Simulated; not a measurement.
# MnCs2Ge6Bi, r2SCAN: a self-consistent calculation at fixed positions

Program: an electronic-structure code (development build), plane waves with its own PAW datasets. The cell is a known structure type with other elements put in, at an estimated volume. It was generated, and needn't be a real material.

## Input

Lengths are in Å, energies in eV and positions fractional. Keys for the starting density, mixing and convergence are left out.

```yaml
crystal:
  lattice:
    - [0.0, 5.023681, 5.023681]
    - [5.023681, 0.0, 5.023681]
    - [5.023681, 5.023681, 0.0]
  atoms:
    - { symbol: Mn, position: [0.5, 0.5, 0.5] }
    - { symbol: Cs, position: [0.25, 0.25, 0.25] }
    - { symbol: Cs, position: [0.75, 0.75, 0.75] }
    - { symbol: Ge, position: [0.77, 0.23, 0.23] }
    - { symbol: Ge, position: [0.23, 0.77, 0.23] }
    - { symbol: Ge, position: [0.23, 0.77, 0.77] }
    - { symbol: Ge, position: [0.77, 0.23, 0.77] }
    - { symbol: Ge, position: [0.23, 0.23, 0.77] }
    - { symbol: Ge, position: [0.77, 0.77, 0.23] }
    - { symbol: Bi, position: [0.0, 0.0, 0.0] }
kpoints:
  mp_grid: { grid: [3, 3, 3], shift: [0.0, 0.0, 0.0] }
magnetization:
  spin_polarized: false
scf:
  occupations: { method: fermi_dirac }
  lower_state_search: "off"
hamiltonian:
  pseudopotentials: { kind: paw }
  xc: r2scan
basis:
  ecutwfc: 500
```

## Result

- Free energy: -53488.2455 eV per cell, -5348.8246 eV per atom (its zero depends on the PAW datasets)
- Energy extrapolated to zero smearing: -53488.1336 eV per cell
- Valence electrons: 132
- k-points at the start of the run: 4
- Spin: not polarised

Electrons near each atom are the smooth valence density's integral over a sphere (radii in Å: Mn 1.40, Cs 1.40, Ge 1.40, Bi 1.40). The spheres may overlap, only waves up to 11 Å⁻¹ are summed, and the values aren't ionic charges.

| Atom | Electrons |
|---|---|
| Mn 1 | 14.13 |
| Cs 2 | 6.73 |
| Cs 3 | 6.73 |
| Ge 4 | 12.99 |
| Ge 5 | 12.99 |
| Ge 6 | 12.99 |
| Ge 7 | 12.99 |
| Ge 8 | 12.99 |
| Ge 9 | 12.99 |
| Bi 10 | 13.83 |

Long-wave Fourier components of the smooth valence density, as its integral over the cell times exp(-iG·r), in electrons:

| h k l | d, Å | Re | Im |
|---|---|---|---|
| 0 0 1 | 5.801 | 8.11 | 0.00 |
| 0 1 0 | 5.801 | 8.11 | 0.00 |
| 1 0 0 | 5.801 | 8.11 | 0.00 |
| 1 1 1 | 5.801 | 8.11 | 0.00 |
| 0 1 1 | 5.024 | 37.5 | 0.00 |
| 1 0 1 | 5.024 | 37.5 | 0.00 |
| 1 1 0 | 5.024 | 37.5 | 0.00 |
| 0 1 -1 | 3.552 | 8.83 | 0.00 |
| 1 0 -1 | 3.552 | 8.83 | 0.00 |
| 1 1 2 | 3.552 | 8.83 | 0.00 |
| 1 2 1 | 3.552 | 8.83 | 0.00 |
| 1 -1 0 | 3.552 | 8.83 | 0.00 |
| 2 1 1 | 3.552 | 8.83 | 0.00 |
| 0 1 2 | 3.029 | -4.72 | 0.00 |

This state isn't known to be the ground state.
